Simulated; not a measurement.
# Li3CaPb2, a composed functional: a self-consistent calculation at fixed positions

Program: an electronic-structure code (development build), plane waves with its own PAW datasets. The cell is a known structure type with other elements put in, at an estimated volume, with no exact symmetry. It was generated, and needn't be a real material.

## Input

Lengths are in Å, energies in eV and positions fractional. Keys for the starting density, mixing and convergence are left out.

```yaml
crystal:
  lattice:
    - [2.35642215, 4.08419888, -0.00180765]
    - [-2.36185317, 4.08733375, -0.00277152]
    - [0.00154018, -0.00422491, 7.53682437]
  atoms:
    - { symbol: Li, position: [0.352585, 0.341462, 0.647634] }
    - { symbol: Li, position: [0.676963, 0.669439, 0.35888] }
    - { symbol: Li, position: [0.008265, 0.996862, 0.520495] }
    - { symbol: Ca, position: [0.057196, 0.944919, 0.053413] }
    - { symbol: Pb, position: [0.272468, 0.353081, 0.287883] }
    - { symbol: Pb, position: [0.728203, 0.610036, 0.750151] }
kpoints:
  mp_grid: { grid: [5, 5, 3], shift: [0.5, 0.0, 0.5] }
magnetization:
  spin_polarized: false
scf:
  occupations: { method: fermi_dirac }
  lower_state_search: "off"
hamiltonian:
  pseudopotentials: { kind: paw }
  xc:
    exchange: { pbe: { weight: 1.0, kappa: 0.798, mu: 0.2245 } }
    correlation: { pbe: { weight: 1.0, beta: 0.074 } }
basis:
  ecutwfc: 420
```

## Result

- Free energy: -26252.1903 eV per cell, -4375.3650 eV per atom (its zero depends on the PAW datasets)
- Energy extrapolated to zero smearing: -26252.1206 eV per cell
- Valence electrons: 47
- k-points at the start of the run: 38
- Spin: not polarised

Electrons near each atom are the smooth valence density's integral over a sphere (radii in Å: Li 1.40, Ca 1.40, Pb 1.40). The spheres may overlap, only waves up to 11 Å⁻¹ are summed, and the values aren't ionic charges.

| Atom | Electrons |
|---|---|
| Li 1 | 2.77 |
| Li 2 | 2.82 |
| Li 3 | 2.57 |
| Ca 4 | 8.38 |
| Pb 5 | 12.17 |
| Pb 6 | 12.05 |

Long-wave Fourier components of the smooth valence density, as its integral over the cell times exp(-iG·r), in electrons:

| h k l | d, Å | Re | Im |
|---|---|---|---|
| 0 0 1 | 7.537 | -0.62 | -2.17 |
| 0 1 0 | 4.088 | -6.99 | 0.90 |
| 1 1 0 | 4.086 | -4.93 | -1.24 |
| 1 0 0 | 4.084 | 3.67 | -2.36 |
| 0 0 2 | 3.768 | -11.3 | -0.32 |
| 0 1 -1 | 3.595 | 15.2 | 7.00 |
| 1 1 -1 | 3.594 | -4.15 | -1.51 |
| 0 1 1 | 3.592 | -2.85 | 0.12 |
| 1 0 -1 | 3.591 | 20.5 | 1.87 |
| 1 1 1 | 3.590 | 17.3 | -1.64 |
| 1 0 1 | 3.590 | -10.1 | -2.11 |
| 0 1 -2 | 2.772 | 14.2 | 7.25 |
| 1 1 -2 | 2.772 | 13.2 | 7.51 |
| 1 0 -2 | 2.770 | 8.70 | 1.52 |

This state isn't known to be the ground state.
